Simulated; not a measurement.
# B2Lu, r2SCAN: a self-consistent calculation at fixed positions

Program: an electronic-structure code (development build), plane waves with its own PAW datasets. The cell is a known structure type with other elements put in, at an estimated volume, with no exact symmetry. It was generated, and needn't be a real material.

## Input

Lengths are in Å, energies in eV and positions fractional. Keys for the starting density, mixing and convergence are left out.

```yaml
crystal:
  lattice:
    - [3.20263482, -0.00087183, 0.01713461]
    - [-1.60207266, 2.77223296, -0.03810625]
    - [0.01957373, -0.03896413, 3.62945272]
  atoms:
    - { symbol: B, position: [0.307513, 0.674286, 0.543596] }
    - { symbol: B, position: [0.679878, 0.326438, 0.499702] }
    - { symbol: Lu, position: [0.010061, 0.981976, 0.963703] }
kpoints:
  mp_grid: { grid: [6, 6, 5], shift: [0.0, 0.0, 0.0] }
magnetization:
  spin_polarized: false
scf:
  occupations: { method: gaussian, width: 0.0754 }
  lower_state_search: "off"
hamiltonian:
  pseudopotentials: { kind: paw }
  xc: r2scan
basis:
  ecutwfc: 500
```

## Result

- Free energy: -15058.5472 eV per cell, -5019.5157 eV per atom (its zero depends on the PAW datasets)
- Energy extrapolated to zero smearing: -15058.5461 eV per cell
- Valence electrons: 31
- k-points at the start of the run: 92
- Spin: not polarised

Electrons near each atom are the smooth valence density's integral over a sphere (radii in Å: B 1.15, Lu 1.40). The spheres may overlap, only waves up to 11 Å⁻¹ are summed, and the values aren't ionic charges.

| Atom | Electrons |
|---|---|
| B 1 | 3.24 |
| B 2 | 3.17 |
| Lu 3 | 23.38 |

Long-wave Fourier components of the smooth valence density, as the integral over the cell of the density times exp(-iG·r), in electrons:

| h k l | d, Å | Re | Im |
|---|---|---|---|
| 0 0 1 | 3.629 | 15.0 | 4.86 |
| 1 -1 0 | 2.773 | 14.5 | -2.96 |
| 1 0 0 | 2.772 | 15.4 | -1.09 |
| 0 1 0 | 2.771 | 15.1 | 1.87 |
| 0 1 -1 | 2.225 | 14.7 | -1.46 |
| 1 -1 1 | 2.225 | 14.7 | 0.62 |
| 1 0 -1 | 2.204 | 13.5 | -3.85 |
| 1 0 1 | 2.201 | 14.3 | 2.17 |
| 1 -1 -1 | 2.183 | 13.6 | -5.12 |
| 0 1 1 | 2.180 | 13.3 | 4.45 |
| 0 0 2 | 1.814 | 10.6 | 4.73 |
| 2 -1 0 | 1.601 | 9.35 | -2.23 |
| 1 -2 0 | 1.601 | 9.25 | -2.68 |
| 1 1 0 | 1.600 | 9.57 | 0.47 |

This state isn't known to be the ground state.
